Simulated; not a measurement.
# Ti2Gd2Si2, a composed functional: a self-consistent calculation at fixed positions

Program: an electronic-structure code (development build), plane waves with its own PAW datasets. The cell is strained, with displaced atoms. It was generated, and needn't be a real material.

## Input

Lengths are in Å, energies in eV and positions fractional. Keys for the starting density, mixing and convergence are left out.

```yaml
crystal:
  lattice:
    - [3.976927, 0.028939, -0.026539]
    - [0.028939, 3.921162, 0.01027]
    - [-0.050113, 0.019393, 7.647009]
  atoms:
    - { symbol: Ti, position: [0.720701, 0.295387, 0.017579] }
    - { symbol: Ti, position: [0.265938, 0.746479, 0.986763] }
    - { symbol: Gd, position: [0.292288, 0.214205, 0.647648] }
    - { symbol: Gd, position: [0.703244, 0.745794, 0.372455] }
    - { symbol: Si, position: [0.279462, 0.24981, 0.250718] }
    - { symbol: Si, position: [0.845881, 0.760388, 0.772446] }
kpoints:
  mp_grid: { grid: [5, 5, 3], shift: [0.5, 0.5, 0.5] }
magnetization:
  spin_polarized: false
scf:
  occupations: { method: methfessel_paxton, width: 0.0198 }
  lower_state_search: "off"
hamiltonian:
  pseudopotentials: { kind: paw }
  xc:
    exchange: { pbe: { weight: 1.0, kappa: 0.761, mu: 0.1817 } }
    correlation: { pbe: { weight: 1.0, beta: 0.0586 } }
basis:
  ecutwfc: 420
```

## Result

- Free energy: -24808.2618 eV per cell, -4134.7103 eV per atom (its zero depends on the PAW datasets)
- Energy extrapolated to zero smearing: -24808.2619 eV per cell
- Valence electrons: 68
- k-points at the start of the run: 38
- Spin: not polarised

Electrons near each atom are the smooth valence density's integral over a sphere (radii in Å: Ti 1.40, Gd 1.40, Si 1.40). The spheres may overlap, only waves up to 11 Å⁻¹ are summed, and the values aren't ionic charges.

| Atom | Electrons |
|---|---|
| Ti 1 | 10.99 |
| Ti 2 | 11.08 |
| Gd 3 | 15.98 |
| Gd 4 | 15.97 |
| Si 5 | 3.50 |
| Si 6 | 3.60 |

Long-wave Fourier components of the smooth valence density, as its integral over the cell times exp(-iG·r), in electrons:

| h k l | d, Å | Re | Im |
|---|---|---|---|
| 0 0 1 | 7.646 | 1.23 | 1.00 |
| 1 0 0 | 3.976 | -8.84 | -0.57 |
| 0 1 0 | 3.921 | -0.01 | 0.68 |
| 0 0 2 | 3.823 | 9.15 | 0.64 |
| 1 0 -1 | 3.547 | -14.0 | -2.41 |
| 1 0 1 | 3.509 | 18.1 | 0.44 |
| 0 1 1 | 3.496 | 9.15 | 2.00 |
| 0 1 -1 | 3.481 | -16.8 | -3.41 |
| 1 1 0 | 2.813 | -7.19 | -3.14 |
| 1 0 -2 | 2.774 | 14.6 | 2.39 |
| 1 -1 0 | 2.772 | 6.87 | -4.93 |
| 0 1 2 | 2.745 | -24.2 | 0.74 |
| 1 0 2 | 2.738 | -17.1 | 2.33 |
| 0 1 -2 | 2.730 | 18.7 | 4.65 |

This state isn't known to be the ground state.
